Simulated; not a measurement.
# YSb, r2SCAN: a self-consistent calculation at fixed positions

Program: an electronic-structure code (development build), plane waves with its own PAW datasets. The cell is a known structure type with other elements put in, then strained and with its atoms displaced. It was generated, and needn't be a real material.

## Input

Lengths are in Å, energies in eV and positions fractional. Keys for the starting density, mixing and convergence are left out.

```yaml
crystal:
  lattice:
    - [0.020641, 3.150148, 3.11244]
    - [3.111539, 0.029338, 3.103744]
    - [3.101181, 3.131094, 0.039695]
  atoms:
    - { symbol: "Y", position: [0.016224, 0.988122, 0.966682] }
    - { symbol: Sb, position: [0.39176, 0.543415, 0.541792] }
kpoints:
  mp_grid: { grid: [5, 5, 5], shift: [0.5, 0.0, 0.5] }
magnetization:
  spin_polarized: false
scf:
  occupations: { method: fermi_dirac }
  lower_state_search: "off"
hamiltonian:
  pseudopotentials: { kind: paw }
  xc: r2scan
basis:
  ecutwfc: 500
```

## Result

- Free energy: -10361.0714 eV per cell, -5180.5357 eV per atom (its zero depends on the PAW datasets)
- Energy extrapolated to zero smearing: -10361.0712 eV per cell
- Valence electrons: 26
- k-points at the start of the run: 63
- Spin: not polarised

Electrons near each atom are the smooth valence density's integral over a sphere (radii in Å: Y 1.40, Sb 1.40). The spheres may overlap, only waves up to 11 Å⁻¹ are summed, and the values aren't ionic charges.

| Atom | Electrons |
|---|---|
| Y 1 | 8.86 |
| Sb 2 | 13.41 |

Long-wave Fourier components of the smooth valence density, as its integral over the cell times exp(-iG·r), in electrons:

| h k l | d, Å | Re | Im |
|---|---|---|---|
| 1 1 1 | 3.618 | -4.05 | -0.35 |
| 1 0 0 | 3.586 | -1.77 | -7.14 |
| 0 1 0 | 3.573 | -3.67 | 3.24 |
| 0 0 1 | 3.557 | -3.81 | 3.96 |
| 1 0 1 | 3.126 | 13.9 | 4.35 |
| 0 1 1 | 3.096 | 13.0 | -3.19 |
| 1 1 0 | 3.088 | 13.8 | 3.49 |
| 2 1 1 | 2.214 | 7.88 | 5.08 |
| 1 1 2 | 2.203 | 9.57 | 0.52 |
| 1 2 1 | 2.197 | 9.65 | 0.02 |
| 1 -1 0 | 2.196 | 7.10 | 4.69 |
| 0 1 -1 | 2.180 | 9.75 | -0.51 |
| 1 0 -1 | 2.175 | 6.94 | 4.16 |
| 2 1 2 | 1.893 | -2.09 | -2.11 |

This state isn't known to be the ground state.
